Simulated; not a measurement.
# CH4, BLYP: a self-consistent calculation at fixed positions

Program: an electronic-structure code (development build), plane waves with its own PAW datasets. The system is an isolated atom, molecule or cluster in a periodic box.

## Input

Lengths are in Å, energies in eV and positions fractional. Keys for the starting density, mixing and convergence are left out.

```yaml
crystal:
  lattice:
    - [13.398681, 0.0, 0.0]
    - [0.0, 13.512788, 0.0]
    - [0.0, 0.0, 13.457342]
  atoms:
    - { symbol: C, position: [0.505568989, 0.512896727, 0.501971819] }
    - { symbol: H, position: [0.544302773, 0.516669868, 0.436026539] }
    - { symbol: H, position: [0.437935504, 0.565762577, 0.504899487] }
    - { symbol: H, position: [0.471215677, 0.434237423, 0.502522034] }
    - { symbol: H, position: [0.562064496, 0.506530731, 0.563973461] }
kpoints:
  mp_grid: { grid: [1, 1, 1], shift: [0.0, 0.0, 0.0] }
magnetization:
  spin_polarized: false
scf:
  occupations: { method: fermi_dirac, width: 0.0278 }
  lower_state_search: "off"
hamiltonian:
  pseudopotentials: { kind: paw }
  xc: blyp
total_charge: 1
basis:
  ecutwfc: 420
```

## Result

- Free energy: -304.4007 eV per cell, -60.8801 eV per atom (its zero depends on the PAW datasets)
- Energy extrapolated to zero smearing: -304.3814 eV per cell
- Valence electrons: 7
- k-points at the start of the run: 1
- Spin: not polarised

Electrons near each atom are the smooth valence density's integral over a sphere (radii in Å: C 1.06, H 0.66). The spheres may overlap, only waves up to 11 Å⁻¹ are summed, and the values aren't ionic charges.

| Atom | Electrons |
|---|---|
| C 1 | 4.29 |
| H 2 | 0.93 |
| H 3 | 0.72 |
| H 4 | 0.64 |
| H 5 | 0.74 |

Long-wave Fourier components of the smooth valence density, as its integral over the cell times exp(-iG·r), in electrons:

| h k l | d, Å | Re | Im |
|---|---|---|---|
| 0 1 0 | 13.513 | -6.72 | 0.44 |
| 0 0 1 | 13.457 | -6.73 | 0.05 |
| 1 0 0 | 13.399 | -6.69 | 0.23 |
| 0 1 1 | 9.535 | 6.49 | -0.47 |
| 0 1 -1 | 9.535 | 6.43 | -0.37 |
| 1 1 0 | 9.514 | 6.45 | -0.66 |
| 1 -1 0 | 9.514 | 6.41 | 0.16 |
| 1 0 1 | 9.495 | 6.42 | -0.23 |
| 1 0 -1 | 9.495 | 6.44 | -0.14 |
| 1 1 1 | 7.769 | -6.22 | 0.65 |
| 1 1 -1 | 7.769 | -6.17 | 0.55 |
| 1 -1 1 | 7.769 | -6.12 | -0.15 |
| 1 -1 -1 | 7.769 | -6.20 | -0.22 |
| 0 2 0 | 6.756 | 5.96 | -0.81 |

This state isn't known to be the ground state.
